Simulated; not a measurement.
# Yb4Pb2Sb4, PBE: a self-consistent calculation at fixed positions

Program: an electronic-structure code (development build), plane waves with its own PAW datasets. The cell is a known structure type with other elements put in, then strained and with its atoms displaced. It was generated, and needn't be a real material.

## Input

Lengths are in Å, energies in eV and positions fractional. Keys for the starting density, mixing and convergence are left out.

```yaml
crystal:
  lattice:
    - [4.687093, -0.25249, -0.064688]
    - [2.819671, -9.124588, 0.170324]
    - [0.10054, 0.16704, -7.270152]
  atoms:
    - { symbol: Yb, position: [0.317624, 0.398251, 0.476047] }
    - { symbol: Yb, position: [0.707583, 0.606713, 0.980929] }
    - { symbol: Yb, position: [0.472282, 0.045253, 0.77873] }
    - { symbol: Yb, position: [0.540782, 0.955609, 0.274658] }
    - { symbol: Pb, position: [0.083745, 0.801724, 0.613403] }
    - { symbol: Pb, position: [0.872723, 0.212852, 0.110553] }
    - { symbol: Sb, position: [0.082607, 0.859836, 0.005849] }
    - { symbol: Sb, position: [0.940761, 0.116908, 0.4915] }
    - { symbol: Sb, position: [0.284885, 0.371353, 0.98777] }
    - { symbol: Sb, position: [0.683254, 0.648477, 0.486173] }
kpoints:
  mp_grid: { grid: [4, 2, 3], shift: [0.5, 0.5, 0.0] }
magnetization:
  spin_polarized: false
scf:
  occupations: { method: fermi_dirac }
  lower_state_search: "off"
hamiltonian:
  pseudopotentials: { kind: paw }
  xc: pbe
basis:
  ecutwfc: 420
```

## Result

- Free energy: -104935.1907 eV per cell, -10493.5191 eV per atom (its zero depends on the PAW datasets)
- Energy extrapolated to zero smearing: -104935.0440 eV per cell
- Valence electrons: 184
- k-points at the start of the run: 12
- Spin: not polarised

Electrons near each atom are the smooth valence density's integral over a sphere (radii in Å: Yb 1.40, Pb 1.40, Sb 1.40). The spheres may overlap, only waves up to 11 Å⁻¹ are summed, and the values aren't ionic charges.

| Atom | Electrons |
|---|---|
| Yb 1 | 21.95 |
| Yb 2 | 22.00 |
| Yb 3 | 22.03 |
| Yb 4 | 22.07 |
| Pb 5 | 12.19 |
| Pb 6 | 12.13 |
| Sb 7 | 13.24 |
| Sb 8 | 13.25 |
| Sb 9 | 13.23 |
| Sb 10 | 13.21 |

Long-wave Fourier components of the smooth valence density, as its integral over the cell times exp(-iG·r), in electrons:

| h k l | d, Å | Re | Im |
|---|---|---|---|
| 0 1 0 | 8.952 | 16.0 | 2.66 |
| 0 0 1 | 7.262 | 0.84 | -1.96 |
| 0 1 -1 | 5.776 | 2.11 | 5.34 |
| 0 1 1 | 5.512 | -6.91 | 6.03 |
| 1 1 0 | 4.638 | -25.2 | 3.94 |
| 0 2 0 | 4.476 | 21.3 | 1.44 |
| 1 0 0 | 4.401 | -22.0 | 2.60 |
| 1 1 1 | 3.942 | -10.1 | -18.8 |
| 0 2 -1 | 3.894 | -18.3 | -4.63 |
| 1 2 0 | 3.884 | 18.5 | -1.96 |
| 1 1 -1 | 3.876 | 2.66 | -15.6 |
| 1 0 1 | 3.834 | 14.5 | 13.3 |
| 0 2 1 | 3.732 | 14.1 | -4.39 |
| 1 0 -1 | 3.697 | -9.33 | 11.7 |

This state isn't known to be the ground state.
